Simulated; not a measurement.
# Ni5Ho, r2SCAN: a self-consistent calculation at fixed positions

Program: an electronic-structure code (development build), plane waves with its own PAW datasets. The cell is a known structure type with other elements put in, at an estimated volume. It was generated, and needn't be a real material.

## Input

Lengths are in Å, energies in eV and positions fractional. Keys for the starting density, mixing and convergence are left out.

```yaml
crystal:
  lattice:
    - [2.47559, 4.287843, 0.0]
    - [-2.47559, 4.287843, 0.0]
    - [0.0, 0.0, 3.849074]
  atoms:
    - { symbol: Ni, position: [0.3333, 0.3334, 0.0] }
    - { symbol: Ni, position: [0.6666, 0.6667, 0.0] }
    - { symbol: Ho, position: [0.0, 0.0, 0.0] }
    - { symbol: Ni, position: [0.5, 0.5, 0.5] }
    - { symbol: Ni, position: [0.5, 0.0, 0.5] }
    - { symbol: Ni, position: [0.0, 0.5, 0.5] }
kpoints:
  mp_grid: { grid: [4, 4, 5], shift: [0.0, 0.0, 0.5] }
magnetization:
  spin_polarized: false
scf:
  occupations: { method: cold, width: 0.2985 }
hamiltonian:
  pseudopotentials: { kind: paw }
  xc: r2scan
basis:
  ecutwfc: 500
```

## Result

- Free energy: -40555.4849 eV per cell, -6759.2475 eV per atom (its zero depends on the PAW datasets)
- Energy extrapolated to zero smearing: -40555.4593 eV per cell
- Valence electrons: 111
- k-points at the start of the run: 42 (the crystal's symmetry wasn't imposed)
- Spin: not polarised

Electrons near each atom are the smooth valence density's integral over a sphere (radii in Å: Ni 1.38, Ho 1.40). The spheres may overlap, only waves up to 11 Å⁻¹ are summed, and the values aren't ionic charges.

| Atom | Electrons |
|---|---|
| Ni 1 | 17.90 |
| Ni 2 | 17.90 |
| Ho 3 | 18.90 |
| Ni 4 | 17.89 |
| Ni 5 | 17.89 |
| Ni 6 | 17.89 |

Long-wave Fourier components of the smooth valence density, as its integral over the cell times exp(-iG·r), in electrons:

| h k l | d, Å | Re | Im |
|---|---|---|---|
| 0 1 0 | 4.288 | -14.7 | 0.00 |
| 1 0 0 | 4.288 | -14.7 | 0.00 |
| 1 1 0 | 4.288 | -14.7 | 0.00 |
| 0 0 1 | 3.849 | 0.64 | 0.00 |
| 0 1 1 | 2.864 | 13.1 | 0.00 |
| 0 1 -1 | 2.864 | 13.1 | 0.00 |
| 1 0 1 | 2.864 | 13.1 | 0.00 |
| 1 0 -1 | 2.864 | 13.1 | 0.00 |
| 1 1 1 | 2.864 | 13.1 | 0.00 |
| 1 1 -1 | 2.864 | 13.1 | 0.00 |
| 1 -1 0 | 2.476 | 23.8 | 0.02 |
| 1 2 0 | 2.476 | 23.8 | -0.01 |
| 2 1 0 | 2.476 | 23.8 | 0.01 |
| 0 2 0 | 2.144 | 32.2 | 0.01 |

This state isn't known to be the ground state.
